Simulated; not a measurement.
# Pd3Y, ωPBEh: a self-consistent calculation at fixed positions

Program: an electronic-structure code (development build), plane waves with its own PAW datasets. The cell is strained, with displaced atoms. It was generated, and needn't be a real material.

## Input

Lengths are in Å, energies in eV and positions fractional. Keys for the starting density, mixing and convergence are left out.

```yaml
crystal:
  lattice:
    - [4.109249, -0.002555, 0.0038]
    - [-0.002555, 4.116384, 0.00415]
    - [0.0038, 0.00415, 4.114047]
  atoms:
    - { symbol: Pd, position: [0.02729, 0.488253, 0.496215] }
    - { symbol: Pd, position: [0.475944, 0.028991, 0.502818] }
    - { symbol: Pd, position: [0.503483, 0.532573, 0.998965] }
    - { symbol: "Y", position: [0.965065, 0.020322, 0.997904] }
kpoints:
  mp_grid: { grid: [3, 3, 3], shift: [0, 0, 0] }
magnetization:
  spin_polarized: false
scf:
  occupations: { method: fermi_dirac }
hamiltonian:
  pseudopotentials: { kind: paw }
  xc: wpbeh
basis:
  ecutwfc: 420
```

## Result

The hybrid ran on the mesh above. Its free energy and density were then corrected to a 5×5×5 mesh, by adding the change that a PBE run showed between the two meshes.

- Free energy: -24772.5728 eV per cell, -6193.1432 eV per atom (its zero depends on the PAW datasets)
- Valence electrons: 65
- k-points at the start of the run: 14
- Spin: not polarised

Electrons near each atom are the smooth valence density's integral over a sphere (radii in Å: Pd 1.40, Y 1.40). The spheres may overlap, only waves up to 11 Å⁻¹ are summed, and the values aren't ionic charges.

| Atom | Electrons |
|---|---|
| Pd 1 | 17.40 |
| Pd 2 | 17.40 |
| Pd 3 | 17.39 |
| Y 4 | 8.97 |

Long-wave Fourier components of the smooth valence density, as its integral over the cell times exp(-iG·r), in electrons:

| h k l | d, Å | Re | Im |
|---|---|---|---|
| 0 1 0 | 4.116 | -7.15 | -1.63 |
| 0 0 1 | 4.114 | -7.19 | 0.10 |
| 1 0 0 | 4.109 | -7.40 | -2.69 |
| 0 1 1 | 2.913 | -6.01 | 5.07 |
| 1 0 1 | 2.910 | -6.49 | 4.54 |
| 1 -1 0 | 2.910 | -5.89 | 2.83 |
| 0 1 -1 | 2.907 | -6.02 | 4.13 |
| 1 1 0 | 2.906 | -6.63 | -0.68 |
| 1 0 -1 | 2.905 | -6.42 | 5.49 |
| 1 1 1 | 2.377 | 31.5 | -2.77 |
| 1 -1 -1 | 2.376 | 30.5 | 3.61 |
| 1 -1 1 | 2.376 | 30.7 | 3.94 |
| 1 1 -1 | 2.371 | 31.4 | -3.09 |
| 0 2 0 | 2.058 | 24.9 | -5.45 |

This state isn't known to be the ground state.
